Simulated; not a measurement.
# IrCd2Na3O5, a composed functional: a self-consistent calculation at fixed positions

Program: an electronic-structure code (development build), plane waves with its own PAW datasets. The cell is a crystal's, with a point defect. It was generated, and needn't be a real material.

## Input

Lengths are in Å, energies in eV and positions fractional. Keys for the starting density, mixing and convergence are left out.

```yaml
crystal:
  lattice:
    - [2.824833, 4.892164, 0.002879]
    - [2.809936, -4.883541, 0.005497]
    - [1.923503, 0.004387, -5.298007]
  atoms:
    - { symbol: Ir, position: [0.004487, 0.008171, 0.007387] }
    - { symbol: Cd, position: [0.671743, 0.340496, 0.998242] }
    - { symbol: Cd, position: [0.335399, 0.673168, 0.997889] }
    - { symbol: Na, position: [0.505336, 0.501489, 0.501953] }
    - { symbol: Na, position: [0.83475, 0.171636, 0.501285] }
    - { symbol: Na, position: [0.167662, 0.829705, 0.503915] }
    - { symbol: O, position: [0.627999, 0.919415, 0.222469] }
    - { symbol: O, position: [0.070697, 0.365183, 0.782278] }
    - { symbol: O, position: [0.362756, 0.074971, 0.787041] }
    - { symbol: O, position: [0.930515, 0.637343, 0.20807] }
    - { symbol: O, position: [0.787929, 0.786432, 0.801878] }
kpoints:
  mp_grid: { grid: [4, 4, 4], shift: [0.5, 0.0, 0.5] }
magnetization:
  spin_polarized: false
scf:
  occupations: { method: methfessel_paxton, width: 0.0101 }
  lower_state_search: "off"
hamiltonian:
  pseudopotentials: { kind: paw }
  xc: { exchange: { rpbe: 0.82, pbe: 0.18 }, correlation: pbe }
basis:
  ecutwfc: 420
```

## Result

- Free energy: -35777.1695 eV per cell, -3252.4700 eV per atom (its zero depends on the PAW datasets)
- Energy extrapolated to zero smearing: -35777.1695 eV per cell
- Valence electrons: 114
- k-points at the start of the run: 32
- Spin: not polarised

Electrons near each atom are the smooth valence density's integral over a sphere (radii in Å: Ir 1.40, Cd 1.40, Na 1.40, O 0.95). The spheres may overlap, only waves up to 11 Å⁻¹ are summed, and the values aren't ionic charges.

| Atom | Electrons |
|---|---|
| Ir 1 | 16.41 |
| Cd 2 | 18.79 |
| Cd 3 | 18.79 |
| Na 4 | 8.48 |
| Na 5 | 8.41 |
| Na 6 | 8.40 |
| O 7 | 5.65 |
| O 8 | 5.67 |
| O 9 | 5.67 |
| O 10 | 5.67 |
| O 11 | 5.66 |

Long-wave Fourier components of the smooth valence density, as its integral over the cell times exp(-iG·r), in electrons:

| h k l | d, Å | Re | Im |
|---|---|---|---|
| 0 0 1 | 5.301 | 31.4 | 5.39 |
| 1 -1 0 | 4.888 | -4.09 | -0.28 |
| 1 0 0 | 4.664 | 0.70 | 5.18 |
| 0 1 0 | 4.654 | -0.12 | 5.56 |
| 1 0 1 | 4.176 | 5.25 | 1.96 |
| 0 1 1 | 4.167 | 5.05 | 1.98 |
| 1 -1 1 | 3.594 | -2.69 | 3.51 |
| 1 -1 -1 | 3.592 | -3.21 | -4.49 |
| 1 0 -1 | 3.075 | -8.87 | 0.37 |
| 0 1 -1 | 3.072 | -9.48 | 1.19 |
| 2 -1 0 | 2.779 | 13.0 | 4.37 |
| 1 1 1 | 2.777 | 14.8 | -4.81 |
| 1 -2 0 | 2.772 | 13.4 | -1.85 |
| 1 0 2 | 2.674 | -4.68 | -4.13 |

This state isn't known to be the ground state.
